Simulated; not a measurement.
# F6V2K2, r2SCAN: a self-consistent calculation at fixed positions

Program: an electronic-structure code (development build), plane waves with its own PAW datasets. The cell is a crystal's, with a point defect. It was generated, and needn't be a real material.

## Input

Lengths are in Å, energies in eV and positions fractional. Keys for the starting density, mixing and convergence are left out.

```yaml
crystal:
  lattice:
    - [4.048254, -0.065507, -4.04355]
    - [-0.047048, 4.118366, 0.018459]
    - [4.015776, -0.02859, 4.011072]
  atoms:
    - { symbol: F, position: [0.012115, 0.501617, 0.50112] }
    - { symbol: V, position: [0.505281, 0.498357, 0.998481] }
    - { symbol: F, position: [0.267359, 0.504804, 0.241534] }
    - { symbol: F, position: [0.742523, 0.490505, 0.755837] }
    - { symbol: F, position: [0.238271, 0.510405, 0.746215] }
    - { symbol: F, position: [0.734646, 0.47148, 0.24999] }
    - { symbol: V, position: [0.011094, 0.008669, 0.5052] }
    - { symbol: F, position: [0.497618, 0.965655, 0.012976] }
    - { symbol: K, position: [0.002371, 0.000769, 0.033229] }
    - { symbol: K, position: [0.510171, 0.997848, 0.492688] }
kpoints:
  mp_grid: { grid: [3, 5, 3], shift: [0.0, 0.5, 0.5] }
magnetization:
  spin_polarized: false
scf:
  occupations: { method: fermi_dirac, width: 0.0649 }
  lower_state_search: "off"
hamiltonian:
  pseudopotentials: { kind: paw }
  xc: r2scan
basis:
  ecutwfc: 500
```

## Result

- Free energy: -13779.0706 eV per cell, -1377.9071 eV per atom (its zero depends on the PAW datasets)
- Energy extrapolated to zero smearing: -13779.0058 eV per cell
- Valence electrons: 86
- k-points at the start of the run: 23
- Spin: not polarised

Electrons near each atom are the smooth valence density's integral over a sphere (radii in Å: F 0.96, V 1.40, K 1.40). The spheres may overlap, only waves up to 11 Å⁻¹ are summed, and the values aren't ionic charges.

| Atom | Electrons |
|---|---|
| F 1 | 6.79 |
| V 2 | 12.69 |
| F 3 | 6.75 |
| F 4 | 6.74 |
| F 5 | 6.72 |
| F 6 | 6.74 |
| V 7 | 11.88 |
| F 8 | 6.76 |
| K 9 | 7.92 |
| K 10 | 7.91 |

Long-wave Fourier components of the smooth valence density, as its integral over the cell times exp(-iG·r), in electrons:

| h k l | d, Å | Re | Im |
|---|---|---|---|
| 1 0 0 | 5.721 | -1.13 | -0.64 |
| 0 0 1 | 5.676 | 0.19 | -1.88 |
| 0 1 0 | 4.117 | -12.1 | -0.08 |
| 1 0 1 | 4.031 | -19.4 | 2.10 |
| 1 0 -1 | 4.027 | -19.5 | -0.28 |
| 1 -1 0 | 3.378 | 5.56 | 1.37 |
| 0 1 -1 | 3.349 | -6.12 | 3.25 |
| 0 1 1 | 3.317 | -7.62 | -0.29 |
| 1 1 0 | 3.307 | 9.26 | -1.77 |
| 1 -1 1 | 2.914 | 9.77 | -0.81 |
| 1 -1 -1 | 2.892 | 9.45 | 0.90 |
| 1 1 -1 | 2.866 | 9.62 | 0.50 |
| 2 0 0 | 2.860 | 14.8 | -4.17 |
| 1 1 1 | 2.848 | 9.59 | -2.96 |

This state isn't known to be the ground state.
